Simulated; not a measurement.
# Sb6Zn8La2, r2SCAN: a self-consistent calculation at fixed positions

Program: an electronic-structure code (development build), plane waves with its own PAW datasets. The cell is a known structure type with other elements put in, at an estimated volume, with no exact symmetry. It was generated, and needn't be a real material.

## Input

Lengths are in Å, energies in eV and positions fractional. Keys for the starting density, mixing and convergence are left out.

```yaml
crystal:
  lattice:
    - [4.43240554, 0.09900239, -0.0200594]
    - [2.30193599, 3.86737446, -0.00755513]
    - [-0.10588848, 0.01508556, 23.60529439]
  atoms:
    - { symbol: Sb, position: [0.666777, 0.695156, 0.748023] }
    - { symbol: Sb, position: [0.340638, 0.366012, 0.25843] }
    - { symbol: Sb, position: [0.676277, 0.638797, 0.087199] }
    - { symbol: Sb, position: [0.367571, 0.312384, 0.588555] }
    - { symbol: Sb, position: [0.667024, 0.681587, 0.415585] }
    - { symbol: Sb, position: [0.328059, 0.324941, 0.914115] }
    - { symbol: Zn, position: [0.673885, 0.684561, 0.612072] }
    - { symbol: Zn, position: [0.342671, 0.3385, 0.10578] }
    - { symbol: Zn, position: [0.665385, 0.690502, 0.883072] }
    - { symbol: Zn, position: [0.345598, 0.363289, 0.391378] }
    - { symbol: Zn, position: [0.687009, 0.672802, 0.199675] }
    - { symbol: Zn, position: [0.303548, 0.332541, 0.687581] }
    - { symbol: Zn, position: [0.665188, 0.652402, 0.303147] }
    - { symbol: Zn, position: [0.376938, 0.341239, 0.802849] }
    - { symbol: La, position: [0.994054, 0.03177, 0.996432] }
    - { symbol: La, position: [0.019663, 0.004273, 0.497185] }
kpoints:
  mp_grid: { grid: [5, 5, 1], shift: [0.5, 0.5, 0.0] }
magnetization:
  spin_polarized: false
scf:
  occupations: { method: fermi_dirac }
  lower_state_search: "off"
hamiltonian:
  pseudopotentials: { kind: paw }
  xc: r2scan
basis:
  ecutwfc: 500
```

## Result

- Free energy: -78132.4551 eV per cell, -4883.2784 eV per atom (its zero depends on the PAW datasets)
- Energy extrapolated to zero smearing: -78132.3491 eV per cell
- Valence electrons: 208
- k-points at the start of the run: 13
- Spin: not polarised

Electrons near each atom are the smooth valence density's integral over a sphere (radii in Å: Sb 1.40, Zn 1.40, La 1.40). The spheres may overlap, only waves up to 11 Å⁻¹ are summed, and the values aren't ionic charges.

| Atom | Electrons |
|---|---|
| Sb 1 | 13.12 |
| Sb 2 | 13.14 |
| Sb 3 | 13.35 |
| Sb 4 | 13.42 |
| Sb 5 | 13.38 |
| Sb 6 | 13.35 |
| Zn 7 | 11.28 |
| Zn 8 | 11.26 |
| Zn 9 | 11.21 |
| Zn 10 | 11.24 |
| Zn 11 | 11.14 |
| Zn 12 | 11.30 |
| Zn 13 | 11.30 |
| Zn 14 | 11.14 |
| La 15 | 8.25 |
| La 16 | 8.22 |

Long-wave Fourier components of the smooth valence density, as its integral over the cell times exp(-iG·r), in electrons:

| h k l | d, Å | Re | Im |
|---|---|---|---|
| 0 0 1 | 23.605 | -1.95 | 0.83 |
| 0 0 2 | 11.802 | -9.40 | 1.00 |
| 0 0 3 | 7.868 | 3.60 | 0.54 |
| 0 0 4 | 5.901 | -19.2 | -1.60 |
| 0 0 5 | 4.721 | -2.62 | -8.43 |
| 0 0 6 | 3.934 | -53.7 | 6.46 |
| 1 1 0 | 3.907 | -56.2 | 3.73 |
| 1 1 -1 | 3.859 | 11.1 | 4.63 |
| 1 1 1 | 3.850 | -9.66 | -7.58 |
| 0 1 0 | 3.815 | -57.6 | 1.52 |
| 0 1 1 | 3.767 | 9.94 | 4.89 |
| 0 1 -1 | 3.765 | -11.3 | -9.05 |
| 1 0 0 | 3.758 | -59.6 | 3.43 |
| 1 1 -2 | 3.717 | 22.6 | -5.08 |

This state isn't known to be the ground state.
